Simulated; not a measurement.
# Pd2Cl4, PBE: a self-consistent calculation at fixed positions

Program: an electronic-structure code (development build), plane waves with its own PAW datasets. The cell matches entry 1010447 of the Crystallography Open Database, at 1.020 times its volume per atom.

## Input

Lengths are in Å, energies in eV and positions fractional. Keys for the starting density, mixing and convergence are left out.

```yaml
crystal:
  lattice:
    - [3.835598, 0.0, 0.0]
    - [0.0, 3.362441, 0.0]
    - [0.0, 0.0, 11.073906]
  atoms:
    - { symbol: Pd, position: [0.0, 0.5, 0.0] }
    - { symbol: Pd, position: [0.5, 0.0, 0.5] }
    - { symbol: Cl, position: [0.173, 0.0, 0.132] }
    - { symbol: Cl, position: [0.327, 0.5, 0.632] }
    - { symbol: Cl, position: [0.673, 0.5, 0.368] }
    - { symbol: Cl, position: [0.827, 0.0, 0.868] }
kpoints:
  mp_grid: { grid: [5, 5, 2], shift: [0.5, 0.0, 0.5] }
magnetization:
  spin_polarized: false
scf:
  occupations: { method: cold, width: 0.0384 }
  lower_state_search: "off"
hamiltonian:
  pseudopotentials: { kind: paw }
  xc: pbe
basis:
  ecutwfc: 420
```

## Result

- Free energy: -18266.3993 eV per cell, -3044.3999 eV per atom (its zero depends on the PAW datasets)
- Energy extrapolated to zero smearing: -18266.3993 eV per cell
- Valence electrons: 64
- k-points at the start of the run: 9
- Spin: not polarised

Electrons near each atom are the smooth valence density's integral over a sphere (radii in Å: Pd 1.40, Cl 1.28). The spheres may overlap, only waves up to 11 Å⁻¹ are summed, and the values aren't ionic charges.

| Atom | Electrons |
|---|---|
| Pd 1 | 17.36 |
| Pd 2 | 17.36 |
| Cl 3 | 6.24 |
| Cl 4 | 6.24 |
| Cl 5 | 6.24 |
| Cl 6 | 6.24 |

Long-wave Fourier components of the smooth valence density, as its integral over the cell times exp(-iG·r), in electrons:

| h k l | d, Å | Re | Im |
|---|---|---|---|
| 0 0 2 | 5.537 | 29.2 | 0.00 |
| 1 0 1 | 3.624 | 31.5 | 0.00 |
| 1 0 -1 | 3.624 | 31.5 | 0.00 |
| 0 1 1 | 3.217 | -14.1 | 0.00 |
| 0 1 -1 | 3.217 | -14.1 | 0.00 |
| 1 0 2 | 3.153 | -12.8 | 0.00 |
| 1 0 -2 | 3.153 | 12.8 | 0.00 |
| 0 0 4 | 2.768 | 9.66 | 0.00 |
| 1 0 3 | 2.660 | 16.6 | 0.00 |
| 1 0 -3 | 2.660 | 16.6 | 0.00 |
| 1 1 0 | 2.528 | -15.1 | 0.00 |
| 1 -1 0 | 2.528 | -15.1 | 0.00 |
| 0 1 3 | 2.486 | -27.7 | 0.00 |
| 0 1 -3 | 2.486 | -27.7 | 0.00 |

This state isn't known to be the ground state.
